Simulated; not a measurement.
# Cd4Au4Y4, a composed functional: a self-consistent calculation at fixed positions

Program: an electronic-structure code (development build), plane waves with its own PAW datasets. The cell is a known structure type with other elements put in, then strained and with its atoms displaced. It was generated, and needn't be a real material.

## Input

Lengths are in Å, energies in eV and positions fractional. Keys for the starting density, mixing and convergence are left out.

```yaml
crystal:
  lattice:
    - [7.569231, -0.005523, 0.000969]
    - [-0.003295, 4.514155, 0.005343]
    - [0.001127, 0.010417, 8.821435]
  atoms:
    - { symbol: Cd, position: [0.146117, 0.265618, 0.063569] }
    - { symbol: Cd, position: [0.35405, 0.758894, 0.566511] }
    - { symbol: Cd, position: [0.649471, 0.238954, 0.450552] }
    - { symbol: Cd, position: [0.856651, 0.744503, 0.93251] }
    - { symbol: Au, position: [0.251892, 0.236987, 0.377224] }
    - { symbol: Au, position: [0.235907, 0.750974, 0.879868] }
    - { symbol: Au, position: [0.76311, 0.279503, 0.12448] }
    - { symbol: Au, position: [0.729664, 0.752213, 0.622385] }
    - { symbol: "Y", position: [0.030774, 0.253554, 0.673322] }
    - { symbol: "Y", position: [0.457483, 0.759633, 0.175449] }
    - { symbol: "Y", position: [0.545232, 0.248067, 0.819801] }
    - { symbol: "Y", position: [0.961103, 0.753433, 0.321342] }
kpoints:
  mp_grid: { grid: [3, 4, 2], shift: [0.0, 0.0, 0.0] }
magnetization:
  spin_polarized: false
scf:
  occupations: { method: cold, width: 0.0215 }
  lower_state_search: "off"
hamiltonian:
  pseudopotentials: { kind: paw }
  xc: { exchange: rpbe, correlation: none }
basis:
  ecutwfc: 420
```

## Result

- Free energy: -100110.7158 eV per cell, -8342.5597 eV per atom (its zero depends on the PAW datasets)
- Energy extrapolated to zero smearing: -100110.7156 eV per cell
- Valence electrons: 200
- k-points at the start of the run: 14
- Spin: not polarised

Electrons near each atom are the smooth valence density's integral over a sphere (radii in Å: Cd 1.40, Au 1.40, Y 1.40). The spheres may overlap, only waves up to 11 Å⁻¹ are summed, and the values aren't ionic charges.

| Atom | Electrons |
|---|---|
| Cd 1 | 18.79 |
| Cd 2 | 18.78 |
| Cd 3 | 18.79 |
| Cd 4 | 18.79 |
| Au 5 | 17.86 |
| Au 6 | 17.86 |
| Au 7 | 17.85 |
| Au 8 | 17.90 |
| Y 9 | 8.72 |
| Y 10 | 8.70 |
| Y 11 | 8.72 |
| Y 12 | 8.72 |

Long-wave Fourier components of the smooth valence density, as its integral over the cell times exp(-iG·r), in electrons:

| h k l | d, Å | Re | Im |
|---|---|---|---|
| 0 0 1 | 8.821 | -0.80 | 1.93 |
| 1 0 0 | 7.569 | 1.37 | 0.54 |
| 1 0 1 | 5.745 | 26.6 | -3.68 |
| 1 0 -1 | 5.744 | 30.6 | 0.80 |
| 0 1 0 | 4.514 | -0.85 | 0.38 |
| 0 0 2 | 4.411 | 30.8 | -2.66 |
| 0 1 1 | 4.022 | -45.6 | 2.38 |
| 0 1 -1 | 4.015 | 32.9 | 0.19 |
| 1 -1 0 | 3.880 | -4.06 | -1.05 |
| 1 1 0 | 3.874 | -2.19 | -4.34 |
| 1 0 2 | 3.811 | 15.8 | 3.99 |
| 1 0 -2 | 3.811 | -17.1 | -3.55 |
| 2 0 0 | 3.785 | -48.1 | -2.63 |
| 1 -1 -1 | 3.554 | 3.11 | -1.07 |

This state isn't known to be the ground state.
